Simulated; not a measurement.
# RbO2Yb, PBEsol +U: a self-consistent calculation at fixed positions

Program: an electronic-structure code (development build), plane waves with its own PAW datasets. The cell is strained, with displaced atoms. It was generated, and needn't be a real material.

## Input

Lengths are in Å, energies in eV and positions fractional. Keys for the starting density, mixing and convergence are left out.

```yaml
crystal:
  lattice:
    - [1.671539, 3.126322, -0.056701]
    - [-1.701037, 3.143353, 0.001648]
    - [-0.099906, -2.149672, 6.397352]
  atoms:
    - { symbol: Rb, position: [0.977286, 0.994302, 0.995129] }
    - { symbol: O, position: [0.228659, 0.196504, 0.679574] }
    - { symbol: O, position: [0.787795, 0.745363, 0.334326] }
    - { symbol: Yb, position: [0.521015, 0.502629, 0.512406], spin: 1, spin_axis: [-0.0148, -0.31849, 0.94781] }
kpoints:
  mp_grid: { grid: [6, 6, 3], shift: [0.5, 0.5, 0.5] }
magnetization:
  noncollinear: true
  spin_orbit: false
scf:
  occupations: { method: gaussian, width: 0.0432 }
hamiltonian:
  pseudopotentials: { kind: paw }
  xc: pbesol
  hubbard:
    projectors: all-electron-ortho-atomic
    sites: [{ species: Yb, l: f, u_eff: 5.2 }]
basis:
  ecutwfc: 420
```

## Result

- Free energy: -18019.0611 eV per cell, -4504.7653 eV per atom (its zero depends on the PAW datasets)
- Energy extrapolated to zero smearing: -18019.0611 eV per cell
- Valence electrons: 45
- k-points at the start of the run: 108
- Spin: spinor wavefunctions
- Total spin moment of the cell: about (0.0, -0.3, 0.9) μB

Electrons near each atom are the smooth valence density's integral over a sphere (radii in Å: Rb 1.40, O 0.95, Yb 1.40). The spheres may overlap, only waves up to 11 Å⁻¹ are summed, and the values aren't ionic charges. The spin moments are the program's own, under a smooth weight round each atom that overlaps its neighbours', so an atom can show some of a neighbour's spin and they needn't add up to the total.

| Atom | Electrons | Spin moment (x, y, z), μB |
|---|---|---|
| Rb 1 | 7.52 | 0.00, 0.00, 0.00 |
| O 2 | 5.67 | 0.00, -0.02, 0.05 |
| O 3 | 5.62 | 0.00, -0.01, 0.04 |
| Yb 4 | 22.12 | -0.01, -0.29, 0.87 |

Eigenvalues of the Hubbard occupation matrices (spin and orbital together):

- Yb 4 4f: 0.08 1.00 1.00 1.00 1.00 1.00 1.00 1.00 1.00 1.00 1.00 1.00 1.00 1.00

Long-wave Fourier components of the smooth valence density, as its integral over the cell times exp(-iG·r), in electrons:

| h k l | d, Å | Re | Im |
|---|---|---|---|
| 0 0 1 | 6.375 | -19.6 | 2.11 |
| 0 0 2 | 3.188 | 15.8 | -1.88 |
| 1 1 -1 | 3.102 | -10.9 | 2.05 |
| 1 1 0 | 2.962 | 11.5 | -2.79 |
| 0 1 0 | 2.956 | -10.6 | 0.66 |
| 1 0 0 | 2.905 | -10.2 | 2.57 |
| 1 0 -1 | 2.856 | 11.2 | -0.35 |
| 0 1 -1 | 2.829 | 11.4 | -0.88 |
| 1 1 -2 | 2.644 | 25.1 | 1.99 |
| 0 1 1 | 2.555 | 24.3 | -0.25 |
| 1 0 1 | 2.472 | 23.1 | -3.02 |
| 1 1 1 | 2.403 | -5.27 | 4.22 |
| 1 0 -2 | 2.385 | -5.78 | 0.10 |
| 0 1 -2 | 2.327 | -5.68 | -0.53 |

This state isn't known to be the ground state.
